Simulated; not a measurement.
# Ge6Gd2, r2SCAN +U: a self-consistent calculation at fixed positions

Program: an electronic-structure code (development build), plane waves with its own PAW datasets. The cell is a known structure type with other elements put in, at an estimated volume. It was generated, and needn't be a real material.

## Input

Lengths are in Å, energies in eV and positions fractional. Keys for the starting density, mixing and convergence are left out.

```yaml
crystal:
  lattice:
    - [-4.037878, 0.0, 0.0]
    - [0.0, -4.08303, 0.0]
    - [0.0, 2.041515, 10.218933]
  atoms:
    - { symbol: Ge, position: [0.5, 0.905, 0.81] }
    - { symbol: Ge, position: [0.0, 0.265, 0.53] }
    - { symbol: Gd, position: [0.5, 0.775, 0.55] }
    - { symbol: Ge, position: [0.5, 0.155, 0.31] }
    - { symbol: Gd, position: [0.0, 0.0, 0.0] }
    - { symbol: Ge, position: [0.0, 0.632, 0.264] }
    - { symbol: Ge, position: [0.5, 0.54, 0.08] }
    - { symbol: Ge, position: [0.0, 0.394, 0.788] }
kpoints:
  mp_grid: { grid: [5, 5, 2], shift: [0.0, 0.5, 0.0] }
magnetization:
  spin_polarized: false
scf:
  occupations: { method: fermi_dirac }
hamiltonian:
  pseudopotentials: { kind: paw }
  xc: r2scan
  hubbard:
    projectors: all-electron-ortho-atomic
    sites: [{ species: Gd, l: f, u: 6.79, j: 0.58 }]
basis:
  ecutwfc: 500
```

## Result

- Free energy: -44494.3914 eV per cell, -5561.7989 eV per atom (its zero depends on the PAW datasets)
- Energy extrapolated to zero smearing: -44494.3032 eV per cell
- Valence electrons: 120
- k-points at the start of the run: 26 (the crystal's symmetry wasn't imposed)
- Spin: not polarised

Electrons near each atom are the smooth valence density's integral over a sphere (radii in Å: Ge 1.40, Gd 1.40). The spheres may overlap, only waves up to 11 Å⁻¹ are summed, and the values aren't ionic charges.

| Atom | Electrons |
|---|---|
| Ge 1 | 12.93 |
| Ge 2 | 12.98 |
| Gd 3 | 16.11 |
| Ge 4 | 12.68 |
| Gd 5 | 16.08 |
| Ge 6 | 12.72 |
| Ge 7 | 12.85 |
| Ge 8 | 12.80 |

Eigenvalues of the Hubbard occupation matrices (for one spin):

- Gd 3 4f: 0.00 0.00 0.00 0.96 0.97 0.99 0.99
- Gd 5 4f: 0.00 0.00 0.00 0.97 0.97 0.98 0.98

Long-wave Fourier components of the smooth valence density, as its integral over the cell times exp(-iG·r), in electrons:

| h k l | d, Å | Re | Im |
|---|---|---|---|
| 0 0 1 | 10.219 | 1.41 | 1.01 |
| 0 0 2 | 5.109 | 3.99 | 0.98 |
| 1 0 0 | 4.038 | 0.03 | -0.01 |
| 0 1 0 | 4.004 | 2.47 | 2.91 |
| 0 1 -1 | 4.004 | 2.47 | -2.91 |
| 1 0 1 | 3.755 | 5.77 | 3.08 |
| 1 0 -1 | 3.755 | 5.77 | -3.08 |
| 0 1 1 | 3.502 | 1.99 | 11.5 |
| 0 1 -2 | 3.502 | 1.98 | -11.5 |
| 0 0 3 | 3.406 | -7.39 | 6.94 |
| 1 0 2 | 3.168 | 1.93 | 3.98 |
| 1 0 -2 | 3.168 | 1.92 | -3.99 |
| 0 1 2 | 2.889 | 16.8 | 12.4 |
| 0 1 -3 | 2.889 | 16.8 | -12.4 |

This state isn't known to be the ground state.
